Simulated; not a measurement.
# Pb3Gd, r2SCAN: a self-consistent calculation at fixed positions

Program: an electronic-structure code (development build), plane waves with its own PAW datasets. The cell is a known structure type with other elements put in, at an estimated volume. It was generated, and needn't be a real material.

## Input

Lengths are in Å, energies in eV and positions fractional. Keys for the starting density, mixing and convergence are left out.

```yaml
crystal:
  lattice:
    - [4.912292, 0.0, 0.0]
    - [0.0, 4.912292, 0.0]
    - [0.0, 0.0, 4.912292]
  atoms:
    - { symbol: Pb, position: [0.0, 0.5, 0.5] }
    - { symbol: Pb, position: [0.5, 0.0, 0.5] }
    - { symbol: Pb, position: [0.5, 0.5, 0.0] }
    - { symbol: Gd, position: [0.0, 0.0, 0.0] }
kpoints:
  mp_grid: { grid: [4, 4, 4], shift: [0.0, 0.0, 0.0] }
magnetization:
  spin_polarized: false
scf:
  occupations: { method: fermi_dirac }
  lower_state_search: standard
hamiltonian:
  pseudopotentials: { kind: paw }
  xc: r2scan
basis:
  ecutwfc: 500
```

## Result

- Free energy: -45102.7562 eV per cell, -11275.6891 eV per atom (its zero depends on the PAW datasets)
- Energy extrapolated to zero smearing: -45102.6953 eV per cell
- Valence electrons: 60
- k-points at the start of the run: 36 (the crystal's symmetry wasn't imposed)
- Spin: not polarised

Electrons near each atom are the smooth valence density's integral over a sphere (radii in Å: Pb 1.40, Gd 1.40). The spheres may overlap, only waves up to 11 Å⁻¹ are summed, and the values aren't ionic charges.

| Atom | Electrons |
|---|---|
| Pb 1 | 12.04 |
| Pb 2 | 12.04 |
| Pb 3 | 12.04 |
| Gd 4 | 15.80 |

Long-wave Fourier components of the smooth valence density, as its integral over the cell times exp(-iG·r), in electrons:

| h k l | d, Å | Re | Im |
|---|---|---|---|
| 0 0 1 | 4.912 | 3.43 | 0.00 |
| 0 1 0 | 4.912 | 3.43 | 0.00 |
| 1 0 0 | 4.912 | 3.43 | 0.00 |
| 0 1 1 | 3.474 | 3.09 | 0.00 |
| 0 1 -1 | 3.474 | 3.09 | 0.00 |
| 1 0 1 | 3.474 | 3.09 | 0.00 |
| 1 0 -1 | 3.474 | 3.09 | 0.00 |
| 1 1 0 | 3.474 | 3.09 | 0.00 |
| 1 -1 0 | 3.474 | 3.09 | 0.00 |
| 1 1 1 | 2.836 | 31.1 | 0.00 |
| 1 1 -1 | 2.836 | 31.1 | 0.00 |
| 1 -1 1 | 2.836 | 31.1 | 0.00 |
| 1 -1 -1 | 2.836 | 31.1 | 0.00 |
| 0 0 2 | 2.456 | 26.3 | 0.00 |

This state isn't known to be the ground state.
